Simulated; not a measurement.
# P2Au2Na4, PBE: a self-consistent calculation at fixed positions

Program: an electronic-structure code (development build), plane waves with its own PAW datasets. The cell is a known structure type with other elements put in, at an estimated volume. It was generated, and needn't be a real material.

## Input

Lengths are in Å, energies in eV and positions fractional. Keys for the starting density, mixing and convergence are left out.

```yaml
crystal:
  lattice:
    - [4.389823, 3.577524, 0.0]
    - [4.389823, -3.577524, 0.0]
    - [0.0, 0.0, -5.526664]
  atoms:
    - { symbol: P, position: [0.2076, 0.7924, 0.75] }
    - { symbol: P, position: [0.7924, 0.2076, 0.25] }
    - { symbol: Au, position: [0.5, 0.5, 0.0] }
    - { symbol: Au, position: [0.5, 0.5, 0.5] }
    - { symbol: Na, position: [0.6614, 0.9836, 0.75] }
    - { symbol: Na, position: [0.3386, 0.0164, 0.25] }
    - { symbol: Na, position: [0.9836, 0.6614, 0.25] }
    - { symbol: Na, position: [0.0164, 0.3386, 0.75] }
kpoints:
  mp_grid: { grid: [3, 3, 3], shift: [0.5, 0.5, 0.5] }
magnetization:
  spin_polarized: false
scf:
  occupations: { method: fermi_dirac }
  lower_state_search: "off"
hamiltonian:
  pseudopotentials: { kind: paw }
  xc: pbe
basis:
  ecutwfc: 420
```

## Result

- Free energy: -33759.5538 eV per cell, -4219.9442 eV per atom (its zero depends on the PAW datasets)
- Energy extrapolated to zero smearing: -33759.5536 eV per cell
- Valence electrons: 84
- k-points at the start of the run: 8
- Spin: not polarised

Electrons near each atom are the smooth valence density's integral over a sphere (radii in Å: P 1.39, Au 1.40, Na 1.40). The spheres may overlap, only waves up to 11 Å⁻¹ are summed, and the values aren't ionic charges.

| Atom | Electrons |
|---|---|
| P 1 | 4.43 |
| P 2 | 4.43 |
| Au 3 | 17.91 |
| Au 4 | 17.91 |
| Na 5 | 8.27 |
| Na 6 | 8.27 |
| Na 7 | 8.27 |
| Na 8 | 8.27 |

Long-wave Fourier components of the smooth valence density, as its integral over the cell times exp(-iG·r), in electrons:

| h k l | d, Å | Re | Im |
|---|---|---|---|
| 0 1 0 | 5.546 | -23.2 | 0.00 |
| 1 0 0 | 5.546 | -23.2 | 0.00 |
| 1 1 0 | 4.390 | 17.9 | 0.00 |
| 0 1 1 | 3.915 | 5.45 | 0.00 |
| 0 1 -1 | 3.915 | -5.45 | 0.00 |
| 1 0 1 | 3.915 | -5.45 | 0.00 |
| 1 0 -1 | 3.915 | 5.45 | 0.00 |
| 1 -1 0 | 3.578 | 9.93 | 0.00 |
| 1 -1 1 | 3.003 | -21.9 | 0.00 |
| 1 -1 -1 | 3.003 | 21.9 | 0.00 |
| 0 2 0 | 2.773 | 26.2 | 0.00 |
| 2 0 0 | 2.773 | 26.2 | 0.00 |
| 0 0 2 | 2.763 | -6.97 | 0.00 |
| 1 2 0 | 2.709 | -33.7 | 0.00 |

This state isn't known to be the ground state.
